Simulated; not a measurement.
# AgMn3N, HSE06: a self-consistent calculation at fixed positions

Program: an electronic-structure code (development build), plane waves with its own PAW datasets. The cell is a known structure type with other elements put in, at an estimated volume. It was generated, and needn't be a real material.

## Input

Lengths are in Å, energies in eV and positions fractional. Keys for the starting density, mixing and convergence are left out.

```yaml
crystal:
  lattice:
    - [3.900692, 0.0, 0.0]
    - [0.0, 3.900692, 0.0]
    - [0.0, 0.0, 3.900692]
  atoms:
    - { symbol: Ag, position: [0.0, 0.0, 0.0] }
    - { symbol: Mn, position: [0.0, 0.5, 0.5] }
    - { symbol: Mn, position: [0.5, 0.0, 0.5] }
    - { symbol: Mn, position: [0.5, 0.5, 0.0] }
    - { symbol: "N", position: [0.5, 0.5, 0.5] }
kpoints:
  mp_grid: { grid: [3, 3, 3], shift: [0, 0, 0] }
magnetization:
  spin_polarized: false
scf:
  occupations: { method: gaussian, width: 0.0409 }
hamiltonian:
  pseudopotentials: { kind: paw }
  xc: hse06
basis:
  ecutwfc: 420
```

## Result

The hybrid ran on the mesh above. Its free energy and density were then corrected to a 5×5×5 mesh, by adding the change that a PBE run showed between the two meshes.

- Free energy: -19664.8766 eV per cell, -3932.9753 eV per atom (its zero depends on the PAW datasets)
- Valence electrons: 69
- k-points at the start of the run: 4
- Spin: not polarised

Electrons near each atom are the smooth valence density's integral over a sphere (radii in Å: Ag 1.40, Mn 1.40, N 1.02). The spheres may overlap, only waves up to 11 Å⁻¹ are summed, and the values aren't ionic charges.

| Atom | Electrons |
|---|---|
| Ag 1 | 18.37 |
| Mn 2 | 14.95 |
| Mn 3 | 14.95 |
| Mn 4 | 14.95 |
| N 5 | 5.15 |

Long-wave Fourier components of the smooth valence density, as its integral over the cell times exp(-iG·r), in electrons:

| h k l | d, Å | Re | Im |
|---|---|---|---|
| 0 0 1 | 3.901 | -0.97 | 0.00 |
| 0 1 0 | 3.901 | -0.97 | 0.00 |
| 1 0 0 | 3.901 | -0.97 | 0.00 |
| 0 1 1 | 2.758 | 5.06 | 0.00 |
| 0 1 -1 | 2.758 | 5.06 | 0.00 |
| 1 0 1 | 2.758 | 5.06 | 0.00 |
| 1 0 -1 | 2.758 | 5.06 | 0.00 |
| 1 1 0 | 2.758 | 5.06 | 0.00 |
| 1 -1 0 | 2.758 | 5.06 | 0.00 |
| 1 1 1 | 2.252 | 32.2 | 0.00 |
| 1 1 -1 | 2.252 | 32.2 | 0.00 |
| 1 -1 1 | 2.252 | 32.2 | 0.00 |
| 1 -1 -1 | 2.252 | 32.2 | 0.00 |
| 0 0 2 | 1.950 | 31.8 | 0.00 |

This state isn't known to be the ground state.
